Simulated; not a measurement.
# Ba4Ge2Ga2N2, LDA with spin-orbit coupling: a self-consistent calculation at fixed positions

Program: an electronic-structure code (development build), plane waves with its own PAW datasets. The cell is strained, with displaced atoms. It was generated, and needn't be a real material.

## Input

Lengths are in Å, energies in eV and positions fractional. Keys for the starting density, mixing and convergence are left out.

```yaml
crystal:
  lattice:
    - [7.364972, 0.381883, 0.074452]
    - [0.221786, 4.281328, -0.078098]
    - [-2.970023, -0.322187, 8.740068]
  atoms:
    - { symbol: Ba, position: [0.800693, 0.235292, 0.039686] }
    - { symbol: Ba, position: [0.200707, 0.743474, 0.966455] }
    - { symbol: Ba, position: [0.815141, 0.215775, 0.630888] }
    - { symbol: Ba, position: [0.19858, 0.762838, 0.381173] }
    - { symbol: Ge, position: [0.325808, 0.254245, 0.696877] }
    - { symbol: Ge, position: [0.649242, 0.744307, 0.284109] }
    - { symbol: Ga, position: [0.463461, 0.261253, 0.250496] }
    - { symbol: Ga, position: [0.540971, 0.737231, 0.740265] }
    - { symbol: "N", position: [0.197037, 0.246209, 0.183756] }
    - { symbol: "N", position: [0.826674, 0.725506, 0.828649] }
kpoints:
  mp_grid: { grid: [3, 4, 2], shift: [0.5, 0.0, 0.0] }
magnetization:
  noncollinear: true
  spin_orbit: true
scf:
  occupations: { method: fermi_dirac }
hamiltonian:
  pseudopotentials: { kind: paw_fr }
  xc: lda
basis:
  ecutwfc: 420
```

## Result

- Free energy: -39736.1320 eV per cell, -3973.6132 eV per atom (its zero depends on the PAW datasets)
- Energy extrapolated to zero smearing: -39736.1030 eV per cell
- Valence electrons: 104
- k-points at the start of the run: 14
- Spin: spinor wavefunctions, with every site's spin moment under 0.01 μB

Electrons near each atom are the smooth valence density's integral over a sphere (radii in Å: Ba 1.40, Ge 1.40, Ga 1.40, N 1.02). The spheres may overlap, only waves up to 11 Å⁻¹ are summed, and the values aren't ionic charges.

| Atom | Electrons |
|---|---|
| Ba 1 | 7.37 |
| Ba 2 | 7.39 |
| Ba 3 | 7.38 |
| Ba 4 | 7.39 |
| Ge 5 | 12.86 |
| Ge 6 | 12.93 |
| Ga 7 | 12.44 |
| Ga 8 | 12.18 |
| N 9 | 4.71 |
| N 10 | 4.66 |

Long-wave Fourier components of the smooth valence density, as its integral over the cell times exp(-iG·r), in electrons:

| h k l | d, Å | Re | Im |
|---|---|---|---|
| 0 0 1 | 8.765 | 0.87 | -0.50 |
| 1 0 0 | 6.978 | -22.7 | -1.30 |
| 1 0 -1 | 6.529 | 6.13 | -0.95 |
| 1 0 1 | 4.787 | 7.52 | 4.50 |
| 0 0 2 | 4.382 | -36.0 | -3.56 |
| 1 0 -2 | 4.368 | 32.9 | -2.75 |
| 0 1 0 | 4.262 | -1.04 | 0.10 |
| 0 1 -1 | 3.892 | 0.92 | 0.95 |
| 1 1 0 | 3.785 | -10.6 | -0.79 |
| 0 1 1 | 3.776 | -2.61 | 0.40 |
| 1 1 -1 | 3.762 | -2.53 | 1.37 |
| 2 0 -1 | 3.652 | 14.9 | 1.72 |
| 1 -1 0 | 3.505 | 15.3 | 1.53 |
| 2 0 0 | 3.489 | -10.9 | -0.51 |

This state isn't known to be the ground state.
